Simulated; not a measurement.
# ZrCl2, a composed functional: a self-consistent calculation at fixed positions

Program: an electronic-structure code (development build), plane waves with its own PAW datasets. The system is an isolated atom, molecule or cluster in a periodic box.

## Input

Lengths are in Å, energies in eV and positions fractional. Keys for the starting density, mixing and convergence are left out.

```yaml
crystal:
  lattice:
    - [12.263856, 0.0, 0.0]
    - [0.0, 7.502814, 0.0]
    - [0.0, 0.0, 9.578951]
  atoms:
    - { symbol: Zr, position: [0.49841109, 0.500689041, 0.502596962] }
    - { symbol: Cl, position: [0.296808969, 0.48515429, 0.380002204] }
    - { symbol: Cl, position: [0.703191031, 0.51484571, 0.619997796] }
kpoints:
  mp_grid: { grid: [1, 1, 1], shift: [0, 0, 0] }
magnetization:
  spin_polarized: false
scf:
  occupations: { method: fermi_dirac, width: 0.0142 }
hamiltonian:
  pseudopotentials: { kind: paw }
  xc:
    exchange: pbe
    correlation: pbe
    exx: { coeff: 0.301, omega: 0.129 }
basis:
  ecutwfc: 420
```

## Result

- Free energy: -6346.3498 eV per cell, -2115.4499 eV per atom (its zero depends on the PAW datasets)
- Valence electrons: 26
- k-points at the start of the run: 1
- Spin: not polarised

Electrons near each atom are the smooth valence density's integral over a sphere (radii in Å: Zr 1.40, Cl 1.28). The spheres may overlap, only waves up to 11 Å⁻¹ are summed, and the values aren't ionic charges.

| Atom | Electrons |
|---|---|
| Zr 1 | 9.40 |
| Cl 2 | 6.12 |
| Cl 3 | 6.12 |

Long-wave Fourier components of the smooth valence density, as its integral over the cell times exp(-iG·r), in electrons:

| h k l | d, Å | Re | Im |
|---|---|---|---|
| 1 0 0 | 12.264 | -14.9 | -0.10 |
| 0 0 1 | 9.579 | -20.3 | 0.17 |
| 1 0 1 | 7.549 | 4.16 | -0.06 |
| 1 0 -1 | 7.549 | 21.2 | 0.26 |
| 0 1 0 | 7.503 | -22.8 | 0.04 |
| 1 1 0 | 6.400 | 11.9 | 0.05 |
| 1 -1 0 | 6.400 | 14.1 | 0.13 |
| 2 0 0 | 6.132 | -0.91 | 0.18 |
| 0 1 1 | 5.907 | 17.1 | -0.19 |
| 0 1 -1 | 5.907 | 18.7 | 0.11 |
| 1 1 1 | 5.322 | -2.74 | 0.09 |
| 1 1 -1 | 5.322 | -18.2 | -0.19 |
| 1 -1 1 | 5.322 | -4.68 | 0.02 |
| 1 -1 -1 | 5.322 | -19.2 | -0.27 |

A later search on this cell and these settings reached a state 80 meV per atom lower, so the state above isn't the ground state.
